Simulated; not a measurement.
# La2Se6Yb2, a composed functional: a self-consistent calculation at fixed positions

Program: an electronic-structure code (development build), plane waves with its own PAW datasets. The cell is strained, with displaced atoms. It was generated, and needn't be a real material.

## Input

Lengths are in Å, energies in eV and positions fractional. Keys for the starting density, mixing and convergence are left out.

```yaml
crystal:
  lattice:
    - [4.001332, -0.026436, 0.066427]
    - [2.043279, -6.456555, 0.027743]
    - [-0.162436, -0.008298, -9.60031]
  atoms:
    - { symbol: La, position: [0.778076, 0.53059, 0.759593] }
    - { symbol: La, position: [0.199992, 0.466054, 0.232867] }
    - { symbol: Se, position: [0.085504, 0.820109, 0.761848] }
    - { symbol: Se, position: [0.904274, 0.165273, 0.236922] }
    - { symbol: Yb, position: [0.967841, 0.01575, 0.990614] }
    - { symbol: Yb, position: [0.999562, 0.004174, 0.494461] }
    - { symbol: Se, position: [0.371326, 0.282731, 0.932235] }
    - { symbol: Se, position: [0.68563, 0.704809, 0.432766] }
    - { symbol: Se, position: [0.659821, 0.717789, 0.043468] }
    - { symbol: Se, position: [0.416392, 0.274071, 0.579425] }
kpoints:
  mp_grid: { grid: [5, 3, 2], shift: [0.0, 0.0, 0.5] }
magnetization:
  spin_polarized: false
scf:
  occupations: { method: fermi_dirac, width: 0.0661 }
  lower_state_search: standard
hamiltonian:
  pseudopotentials: { kind: paw }
  xc: { exchange: r2scan, correlation: pbesol }
basis:
  ecutwfc: 500
```

## Result

- Free energy: -73108.6478 eV per cell, -7310.8648 eV per atom (its zero depends on the PAW datasets)
- Energy extrapolated to zero smearing: -73108.5598 eV per cell
- Valence electrons: 166
- k-points at the start of the run: 15
- Spin: not polarised

Electrons near each atom are the smooth valence density's integral over a sphere (radii in Å: La 1.40, Se 1.40, Yb 1.40). The spheres may overlap, only waves up to 11 Å⁻¹ are summed, and the values aren't ionic charges.

| Atom | Electrons |
|---|---|
| La 1 | 8.27 |
| La 2 | 8.21 |
| Se 3 | 15.42 |
| Se 4 | 15.41 |
| Yb 5 | 22.24 |
| Yb 6 | 22.04 |
| Se 7 | 15.29 |
| Se 8 | 15.15 |
| Se 9 | 15.22 |
| Se 10 | 15.17 |

Long-wave Fourier components of the smooth valence density, as its integral over the cell times exp(-iG·r), in electrons:

| h k l | d, Å | Re | Im |
|---|---|---|---|
| 0 0 1 | 9.596 | 5.29 | 3.87 |
| 0 1 0 | 6.443 | 28.0 | -2.62 |
| 0 1 1 | 5.354 | -6.33 | -1.55 |
| 0 1 -1 | 5.344 | 5.95 | -0.46 |
| 0 0 2 | 4.798 | 36.4 | 4.82 |
| 0 1 2 | 3.852 | 21.4 | 2.96 |
| 0 1 -2 | 3.845 | 36.3 | -1.16 |
| 1 1 0 | 3.834 | 23.3 | 8.14 |
| 1 0 0 | 3.805 | 29.2 | 11.5 |
| 1 1 -1 | 3.600 | 16.8 | -0.86 |
| 1 0 -1 | 3.578 | -15.7 | 5.07 |
| 1 1 1 | 3.522 | -18.9 | 2.08 |
| 1 0 1 | 3.499 | 17.9 | -4.10 |
| 0 2 0 | 3.221 | -12.6 | -7.97 |

This state isn't known to be the ground state.
